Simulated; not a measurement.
# Ni2Si2La, PBE: a self-consistent calculation at fixed positions

Program: an electronic-structure code (development build), plane waves with its own PAW datasets. The cell is a known structure type with other elements put in, at an estimated volume. It was generated, and needn't be a real material.

## Input

Lengths are in Å, energies in eV and positions fractional. Keys for the starting density, mixing and convergence are left out.

```yaml
crystal:
  lattice:
    - [0.0, 4.086512, 0.0]
    - [4.086512, 0.0, 0.0]
    - [2.043256, 2.043256, -4.895105]
  atoms:
    - { symbol: Ni, position: [0.75, 0.25, 0.5] }
    - { symbol: Ni, position: [0.25, 0.75, 0.5] }
    - { symbol: Si, position: [0.375, 0.375, 0.25] }
    - { symbol: Si, position: [0.625, 0.625, 0.75] }
    - { symbol: La, position: [0.0, 0.0, 0.0] }
kpoints:
  mp_grid: { grid: [5, 5, 4], shift: [0.5, 0.5, 0.5] }
magnetization:
  spin_polarized: false
scf:
  occupations: { method: fermi_dirac, width: 0.0558 }
  lower_state_search: "off"
hamiltonian:
  pseudopotentials: { kind: paw }
  xc: pbe
basis:
  ecutwfc: 420
```

## Result

- Free energy: -19205.0060 eV per cell, -3841.0012 eV per atom (its zero depends on the PAW datasets)
- Energy extrapolated to zero smearing: -19204.9818 eV per cell
- Valence electrons: 55
- k-points at the start of the run: 30
- Spin: not polarised

Electrons near each atom are the smooth valence density's integral over a sphere (radii in Å: Ni 1.38, Si 1.40, La 1.40). The spheres may overlap, only waves up to 11 Å⁻¹ are summed, and the values aren't ionic charges.

| Atom | Electrons |
|---|---|
| Ni 1 | 17.82 |
| Ni 2 | 17.82 |
| Si 3 | 3.63 |
| Si 4 | 3.63 |
| La 5 | 8.31 |

Long-wave Fourier components of the smooth valence density, as its integral over the cell times exp(-iG·r), in electrons:

| h k l | d, Å | Re | Im |
|---|---|---|---|
| 0 0 1 | 4.895 | -24.9 | 0.00 |
| 0 1 0 | 3.771 | 3.05 | 0.00 |
| 0 1 1 | 3.771 | 3.04 | 0.00 |
| 1 0 0 | 3.771 | 3.05 | 0.00 |
| 1 0 1 | 3.771 | 3.04 | 0.00 |
| 1 1 1 | 2.890 | -21.1 | 0.00 |
| 1 -1 0 | 2.890 | -21.1 | 0.00 |
| 0 1 2 | 2.550 | 3.72 | 0.00 |
| 0 1 -1 | 2.550 | 3.73 | 0.00 |
| 1 0 2 | 2.550 | 3.72 | 0.00 |
| 1 0 -1 | 2.550 | 3.73 | 0.00 |
| 1 1 0 | 2.488 | 27.2 | 0.00 |
| 1 1 2 | 2.488 | 27.2 | 0.00 |
| 1 -1 1 | 2.488 | 27.2 | 0.00 |

This state isn't known to be the ground state.
